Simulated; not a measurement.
# YB2Rh3, a composed functional: a self-consistent calculation at fixed positions

Program: an electronic-structure code (development build), plane waves with its own PAW datasets. The cell is a known structure type with other elements put in, then strained and with its atoms displaced. It was generated, and needn't be a real material.

## Input

Lengths are in Å, energies in eV and positions fractional. Keys for the starting density, mixing and convergence are left out.

```yaml
crystal:
  lattice:
    - [5.506166, -0.168365, 0.004476]
    - [-2.898891, 4.700974, -0.123293]
    - [0.002473, -0.077223, 2.893219]
  atoms:
    - { symbol: "Y", position: [0.993247, 0.982511, 0.987911] }
    - { symbol: B, position: [0.336622, 0.692346, 0.019415] }
    - { symbol: B, position: [0.655489, 0.333524, 0.004244] }
    - { symbol: Rh, position: [0.507063, 0.999536, 0.513602], spin: 1.0 }
    - { symbol: Rh, position: [0.511937, 0.509462, 0.505908], spin: -1.0 }
    - { symbol: Rh, position: [0.008382, 0.507443, 0.526926], spin: 1.0 }
kpoints:
  mp_grid: { grid: [4, 4, 6], shift: [0, 0, 0] }
magnetization:
  spin_polarized: true
scf:
  occupations: { method: methfessel_paxton, width: 0.0103 }
hamiltonian:
  pseudopotentials: { kind: paw }
  xc: { preset: r2scan0, exx: 0.065 }
basis:
  ecutwfc: 500
```

## Result

- Free energy: -23421.2580 eV per cell, -3903.5430 eV per atom (its zero depends on the PAW datasets)
- Energy extrapolated to zero smearing: -23421.2580 eV per cell
- Valence electrons: 68
- k-points at the start of the run: 52
- Spin: collinear
- Total spin moment of the cell: about 0.4 μB

Electrons near each atom are the smooth valence density's integral over a sphere (radii in Å: Y 1.40, B 1.15, Rh 1.40). The spheres may overlap, only waves up to 11 Å⁻¹ are summed, and the values aren't ionic charges. The spin moments are the program's own, from other spheres that don't overlap.

| Atom | Electrons | Spin moment, μB |
|---|---|---|
| Y 1 | 9.05 | 0.13 |
| B 2 | 3.40 | 0.00 |
| B 3 | 3.26 | 0.00 |
| Rh 4 | 17.06 | 0.06 |
| Rh 5 | 16.79 | -0.03 |
| Rh 6 | 16.91 | 0.09 |

Long-wave Fourier components of the smooth valence density, as its integral over the cell times exp(-iG·r), in electrons:

| h k l | d, Å | Re | Im |
|---|---|---|---|
| 1 -1 0 | 4.855 | -8.51 | -0.26 |
| 0 1 0 | 4.605 | -7.97 | 2.53 |
| 1 0 0 | 4.597 | -8.39 | 1.19 |
| 0 0 1 | 2.890 | -23.4 | 3.23 |
| 1 -2 0 | 2.754 | -3.15 | 0.10 |
| 2 -1 0 | 2.749 | -3.01 | 0.82 |
| 1 1 0 | 2.612 | -3.17 | 0.63 |
| 1 -1 1 | 2.514 | 12.0 | -2.28 |
| 0 1 -1 | 2.508 | 12.2 | 0.25 |
| 1 0 -1 | 2.477 | 12.0 | -1.26 |
| 1 -1 -1 | 2.454 | 11.5 | 0.83 |
| 2 -2 0 | 2.428 | 29.1 | -1.94 |
| 1 0 1 | 2.417 | 11.5 | 0.34 |
| 0 1 1 | 2.392 | 11.4 | -1.15 |

This state isn't known to be the ground state.
